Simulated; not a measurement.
# Au4Pb3P4Li, r2SCAN: a self-consistent calculation at fixed positions

Program: an electronic-structure code (development build), plane waves with its own PAW datasets. The cell is a stack of two films. It was generated, and needn't be a real material.

## Input

Lengths are in Å, energies in eV and positions fractional. Keys for the starting density, mixing and convergence are left out.

```yaml
crystal:
  lattice:
    - [5.614566, -0.002293, -0.020387]
    - [0.458049, -3.33442, 0.039447]
    - [-0.055076, -0.182307, 14.669806]
  atoms:
    - { symbol: Au, position: [0.833258, 0.515484, 0.30149] }
    - { symbol: Au, position: [0.699995, 0.101058, 0.696794] }
    - { symbol: Au, position: [0.27491, 0.312548, 0.504886] }
    - { symbol: Au, position: [0.291124, 0.297922, 0.112826] }
    - { symbol: Pb, position: [0.298955, 0.807079, 0.302859] }
    - { symbol: Pb, position: [0.213644, 0.850636, 0.702356] }
    - { symbol: P, position: [0.872133, 0.508092, 0.465549] }
    - { symbol: P, position: [0.648033, 0.096662, 0.078613] }
    - { symbol: P, position: [0.666477, 0.133458, 0.53968] }
    - { symbol: P, position: [0.860531, 0.546931, 0.148512] }
    - { symbol: Pb, position: [0.830376, 0.332971, 0.881032] }
    - { symbol: Li, position: [0.349366, 0.820727, 0.872883] }
kpoints:
  mp_grid: { grid: [3, 5, 2], shift: [0.0, 0.5, 0.5] }
magnetization:
  spin_polarized: false
scf:
  occupations: { method: fermi_dirac }
  lower_state_search: "off"
hamiltonian:
  pseudopotentials: { kind: paw }
  xc: r2scan
basis:
  ecutwfc: 500
```

## Result

- Free energy: -91658.2560 eV per cell, -7638.1880 eV per atom (its zero depends on the PAW datasets)
- Energy extrapolated to zero smearing: -91658.1793 eV per cell
- Valence electrons: 141
- k-points at the start of the run: 15
- Spin: not polarised

Electrons near each atom are the smooth valence density's integral over a sphere (radii in Å: Au 1.40, Pb 1.40, P 1.39, Li 1.40). The spheres may overlap, only waves up to 11 Å⁻¹ are summed, and the values aren't ionic charges.

| Atom | Electrons |
|---|---|
| Au 1 | 18.04 |
| Au 2 | 17.91 |
| Au 3 | 18.04 |
| Au 4 | 18.09 |
| Pb 5 | 11.93 |
| Pb 6 | 11.99 |
| P 7 | 4.88 |
| P 8 | 5.06 |
| P 9 | 5.04 |
| P 10 | 4.88 |
| Pb 11 | 11.97 |
| Li 12 | 2.51 |

Long-wave Fourier components of the smooth valence density, as its integral over the cell times exp(-iG·r), in electrons:

| h k l | d, Å | Re | Im |
|---|---|---|---|
| 0 0 1 | 14.666 | -15.2 | -6.10 |
| 0 0 2 | 7.333 | -18.0 | -10.7 |
| 1 0 0 | 5.562 | 0.48 | -4.43 |
| 1 0 -1 | 5.219 | 13.0 | 8.93 |
| 1 0 1 | 5.182 | -11.7 | 2.49 |
| 0 0 3 | 4.889 | 3.24 | -6.65 |
| 1 0 -2 | 4.454 | 11.0 | -30.3 |
| 1 0 2 | 4.409 | -21.6 | -4.09 |
| 1 0 -3 | 3.692 | 14.8 | 11.0 |
| 0 0 4 | 3.667 | 1.95 | -5.87 |
| 1 0 3 | 3.653 | -11.8 | 26.7 |
| 0 1 0 | 3.333 | -7.59 | -23.5 |
| 0 1 1 | 3.268 | 4.44 | 21.8 |
| 0 1 -1 | 3.233 | -6.53 | -27.9 |

This state isn't known to be the ground state.
